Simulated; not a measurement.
# Hf2SnOSi2, PBE: a self-consistent calculation at fixed positions

Program: an electronic-structure code (development build), plane waves with its own PAW datasets. The cell is a crystal's, with a point defect. It was generated, and needn't be a real material.

## Input

Lengths are in Å, energies in eV and positions fractional. Keys for the starting density, mixing and convergence are left out.

```yaml
crystal:
  lattice:
    - [3.663942, -0.013164, -0.002893]
    - [-0.013164, 3.928955, -0.083747]
    - [-0.006517, -0.188669, 8.254174]
  atoms:
    - { symbol: Hf, position: [0.976848, 0.498684, 0.265256] }
    - { symbol: Hf, position: [0.529238, 0.006504, 0.733014] }
    - { symbol: Sn, position: [0.004804, 0.510344, 0.631431] }
    - { symbol: O, position: [0.485985, 0.017653, 0.369509] }
    - { symbol: Si, position: [0.980464, 0.982166, 0.001978] }
    - { symbol: Si, position: [0.506597, 0.499687, 0.003087] }
kpoints:
  mp_grid: { grid: [5, 5, 3], shift: [0.0, 0.0, 0.5] }
magnetization:
  spin_polarized: false
scf:
  occupations: { method: fermi_dirac, width: 0.0809 }
  lower_state_search: "off"
hamiltonian:
  pseudopotentials: { kind: paw }
  xc: pbe
total_charge: 1
basis:
  ecutwfc: 420
```

## Result

- Free energy: -39317.5236 eV per cell, -6552.9206 eV per atom (its zero depends on the PAW datasets)
- Energy extrapolated to zero smearing: -39317.4917 eV per cell
- Valence electrons: 79
- k-points at the start of the run: 38
- Spin: not polarised

Electrons near each atom are the smooth valence density's integral over a sphere (radii in Å: Hf 1.40, Sn 1.40, O 0.95, Si 1.40). The spheres may overlap, only waves up to 11 Å⁻¹ are summed, and the values aren't ionic charges.

| Atom | Electrons |
|---|---|
| Hf 1 | 23.47 |
| Hf 2 | 23.90 |
| Sn 3 | 12.37 |
| O 4 | 5.33 |
| Si 5 | 3.19 |
| Si 6 | 3.20 |

Long-wave Fourier components of the smooth valence density, as its integral over the cell times exp(-iG·r), in electrons:

| h k l | d, Å | Re | Im |
|---|---|---|---|
| 0 0 1 | 8.248 | -10.8 | 5.13 |
| 0 0 2 | 4.124 | -37.3 | -5.72 |
| 0 1 0 | 3.926 | -4.66 | -0.72 |
| 1 0 0 | 3.664 | 4.53 | 5.94 |
| 0 1 -1 | 3.607 | 2.94 | -27.6 |
| 0 1 1 | 3.486 | 2.41 | 27.5 |
| 1 0 -1 | 3.351 | -1.78 | 26.3 |
| 1 0 1 | 3.346 | -3.42 | -26.1 |
| 0 1 -2 | 2.908 | -0.57 | -4.64 |
| 0 1 2 | 2.783 | 1.20 | 6.21 |
| 0 0 3 | 2.749 | 20.2 | 1.85 |
| 1 0 -2 | 2.741 | -0.73 | 0.20 |
| 1 0 2 | 2.737 | -0.09 | -10.3 |
| 1 -1 0 | 2.688 | -41.5 | -1.01 |

This state isn't known to be the ground state.
